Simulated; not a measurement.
# ThAu2In, PBE: a self-consistent calculation at fixed positions

Program: an electronic-structure code (development build), plane waves with its own PAW datasets. The cell is strained, with displaced atoms. It was generated, and needn't be a real material.

## Input

Lengths are in Å, energies in eV and positions fractional. Keys for the starting density, mixing and convergence are left out.

```yaml
crystal:
  lattice:
    - [-0.003847, 3.653736, 3.6961]
    - [3.514373, 0.071717, 3.620536]
    - [3.60117, 3.664969, -0.01508]
  atoms:
    - { symbol: Th, position: [0.501611, 0.494428, 0.478197] }
    - { symbol: Au, position: [0.205297, 0.251081, 0.289027] }
    - { symbol: Au, position: [0.719467, 0.767632, 0.758038] }
    - { symbol: In, position: [0.022972, 0.015544, 0.012131] }
kpoints:
  mp_grid: { grid: [4, 5, 4], shift: [0.5, 0.5, 0.5] }
magnetization:
  spin_polarized: false
scf:
  occupations: { method: fermi_dirac, width: 0.0392 }
  lower_state_search: "off"
hamiltonian:
  pseudopotentials: { kind: paw }
  xc: pbe
basis:
  ecutwfc: 420
```

## Result

- Free energy: -45132.4620 eV per cell, -11283.1155 eV per atom (its zero depends on the PAW datasets)
- Energy extrapolated to zero smearing: -45132.4556 eV per cell
- Valence electrons: 63
- k-points at the start of the run: 40
- Spin: not polarised

Electrons near each atom are the smooth valence density's integral over a sphere (radii in Å: Th 1.40, Au 1.40, In 1.40). The spheres may overlap, only waves up to 11 Å⁻¹ are summed, and the values aren't ionic charges.

| Atom | Electrons |
|---|---|
| Th 1 | 8.51 |
| Au 2 | 17.89 |
| Au 3 | 17.89 |
| In 4 | 11.44 |

Long-wave Fourier components of the smooth valence density, as its integral over the cell times exp(-iG·r), in electrons:

| h k l | d, Å | Re | Im |
|---|---|---|---|
| 0 0 1 | 4.219 | 0.37 | -1.22 |
| 1 0 0 | 4.199 | 4.35 | -0.98 |
| 1 1 1 | 4.194 | 2.81 | -4.05 |
| 0 1 0 | 4.085 | 4.72 | -1.23 |
| 1 1 0 | 3.665 | -12.8 | -6.77 |
| 1 0 1 | 3.622 | -13.2 | -3.62 |
| 0 1 1 | 3.558 | -12.6 | 4.92 |
| 2 1 1 | 2.598 | 28.0 | 2.82 |
| 1 0 -1 | 2.586 | 27.6 | 6.67 |
| 1 1 2 | 2.569 | 28.2 | -4.07 |
| 0 1 -1 | 2.554 | 28.5 | 1.35 |
| 1 2 1 | 2.521 | 27.7 | -2.65 |
| 1 -1 0 | 2.509 | 27.3 | 5.27 |
| 2 1 0 | 2.223 | 1.24 | -3.01 |

This state isn't known to be the ground state.
